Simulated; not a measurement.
# ScNi2B2, PBE: a self-consistent calculation at fixed positions

Program: an electronic-structure code (development build), plane waves with its own PAW datasets. The cell is a known structure type with other elements put in, then strained and with its atoms displaced. It was generated, and needn't be a real material.

## Input

Lengths are in Å, energies in eV and positions fractional. Keys for the starting density, mixing and convergence are left out.

```yaml
crystal:
  lattice:
    - [-0.037401, 3.242612, -0.015523]
    - [3.273944, -0.037401, -0.027049]
    - [1.652809, 1.622426, -4.252794]
  atoms:
    - { symbol: Sc, position: [0.027535, 0.981223, 0.000106] }
    - { symbol: Ni, position: [0.754636, 0.254809, 0.497677] }
    - { symbol: Ni, position: [0.271308, 0.76058, 0.486482] }
    - { symbol: B, position: [0.373031, 0.367947, 0.258245] }
    - { symbol: B, position: [0.640436, 0.61778, 0.736191] }
kpoints:
  mp_grid: { grid: [6, 6, 4], shift: [0.0, 0.5, 0.5] }
magnetization:
  spin_polarized: false
scf:
  occupations: { method: fermi_dirac }
  lower_state_search: "off"
hamiltonian:
  pseudopotentials: { kind: paw }
  xc: pbe
basis:
  ecutwfc: 420
```

## Result

- Free energy: -14128.3562 eV per cell, -2825.6712 eV per atom (its zero depends on the PAW datasets)
- Energy extrapolated to zero smearing: -14128.3065 eV per cell
- Valence electrons: 53
- k-points at the start of the run: 72
- Spin: not polarised

Electrons near each atom are the smooth valence density's integral over a sphere (radii in Å: Sc 1.40, Ni 1.38, B 1.15). The spheres may overlap, only waves up to 11 Å⁻¹ are summed, and the values aren't ionic charges.

| Atom | Electrons |
|---|---|
| Sc 1 | 10.09 |
| Ni 2 | 19.21 |
| Ni 3 | 19.21 |
| B 4 | 3.46 |
| B 5 | 3.37 |

Long-wave Fourier components of the smooth valence density, as its integral over the cell times exp(-iG·r), in electrons:

| h k l | d, Å | Re | Im |
|---|---|---|---|
| 0 0 1 | 4.231 | -23.0 | -1.55 |
| 0 1 1 | 3.070 | 5.03 | 0.65 |
| 1 0 1 | 3.037 | 4.82 | -1.09 |
| 0 1 0 | 3.036 | 4.87 | 0.65 |
| 1 0 0 | 3.018 | 2.98 | -0.93 |
| 1 -1 0 | 2.330 | -17.1 | -0.79 |
| 1 1 1 | 2.277 | -16.6 | 1.63 |
| 0 1 2 | 2.154 | 4.43 | 0.56 |
| 1 0 2 | 2.138 | 5.84 | -0.77 |
| 0 1 -1 | 2.119 | 4.21 | 0.66 |
| 1 0 -1 | 2.118 | 7.28 | -1.06 |
| 0 0 2 | 2.115 | 24.6 | 2.11 |
| 1 -1 -1 | 2.045 | 24.9 | -2.91 |
| 1 -1 1 | 2.037 | 25.1 | -0.83 |

This state isn't known to be the ground state.
